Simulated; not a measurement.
# V2O2Cl2, PBE0: a self-consistent calculation at fixed positions

Program: an electronic-structure code (development build), plane waves with its own PAW datasets. The cell is a known structure type with other elements put in, then strained and with its atoms displaced. It was generated, and needn't be a real material.

## Input

Lengths are in Å, energies in eV and positions fractional. Keys for the starting density, mixing and convergence are left out.

```yaml
crystal:
  lattice:
    - [3.738648, 0.047056, 0.032749]
    - [0.042133, 3.329743, -0.065292]
    - [0.07309, -0.162748, 7.985284]
  atoms:
    - { symbol: V, position: [0.262324, 0.24426, 0.100417], spin: 2.0 }
    - { symbol: V, position: [0.743666, 0.757034, 0.89854], spin: -2.0 }
    - { symbol: O, position: [0.254515, 0.757166, 0.965811] }
    - { symbol: O, position: [0.76707, 0.216835, 0.027248] }
    - { symbol: Cl, position: [0.263623, 0.749027, 0.337745] }
    - { symbol: Cl, position: [0.747387, 0.24667, 0.677297] }
kpoints:
  mp_grid: { grid: [5, 5, 3], shift: [0, 0, 0] }
magnetization:
  spin_polarized: true
scf:
  occupations: { method: fermi_dirac }
hamiltonian:
  pseudopotentials: { kind: paw }
  xc: pbe0
basis:
  ecutwfc: 420
```

## Result

- Free energy: -9125.4868 eV per cell, -1520.9145 eV per atom (its zero depends on the PAW datasets)
- Energy extrapolated to zero smearing: -9125.4868 eV per cell
- Valence electrons: 52
- k-points at the start of the run: 38
- Spin: collinear
- Total spin moment of the cell: about 0.0 μB

Electrons near each atom are the smooth valence density's integral over a sphere (radii in Å: V 1.40, O 0.95, Cl 1.28). The spheres may overlap, only waves up to 11 Å⁻¹ are summed, and the values aren't ionic charges. The spin moments are the program's own, from other spheres that don't overlap.

| Atom | Electrons | Spin moment, μB |
|---|---|---|
| V 1 | 12.65 | 1.47 |
| V 2 | 12.97 | -1.40 |
| O 3 | 5.90 | 0.01 |
| O 4 | 5.92 | -0.02 |
| Cl 5 | 6.23 | 0.00 |
| Cl 6 | 6.27 | 0.00 |

Long-wave Fourier components of the smooth valence density, as its integral over the cell times exp(-iG·r), in electrons:

| h k l | d, Å | Re | Im |
|---|---|---|---|
| 0 0 1 | 7.979 | 24.3 | 0.61 |
| 0 0 2 | 3.990 | 10.2 | 0.98 |
| 1 0 0 | 3.737 | -1.18 | 0.03 |
| 1 0 1 | 3.409 | -16.2 | 0.65 |
| 1 0 -1 | 3.360 | 15.4 | 0.03 |
| 0 1 0 | 3.327 | 1.97 | 0.11 |
| 0 1 -1 | 3.116 | 6.79 | -0.29 |
| 0 1 1 | 3.028 | -3.48 | -0.24 |
| 1 0 2 | 2.753 | -6.34 | -0.58 |
| 1 0 -2 | 2.703 | 6.74 | -0.33 |
| 0 0 3 | 2.660 | 7.87 | -0.42 |
| 0 1 -2 | 2.607 | 22.9 | 0.50 |
| 1 1 0 | 2.517 | -1.28 | 0.34 |
| 0 1 2 | 2.506 | -19.8 | 0.06 |

This state isn't known to be the ground state. A hybrid can settle in a wrong state on a partly filled d or f shell, so these values are doubtful.
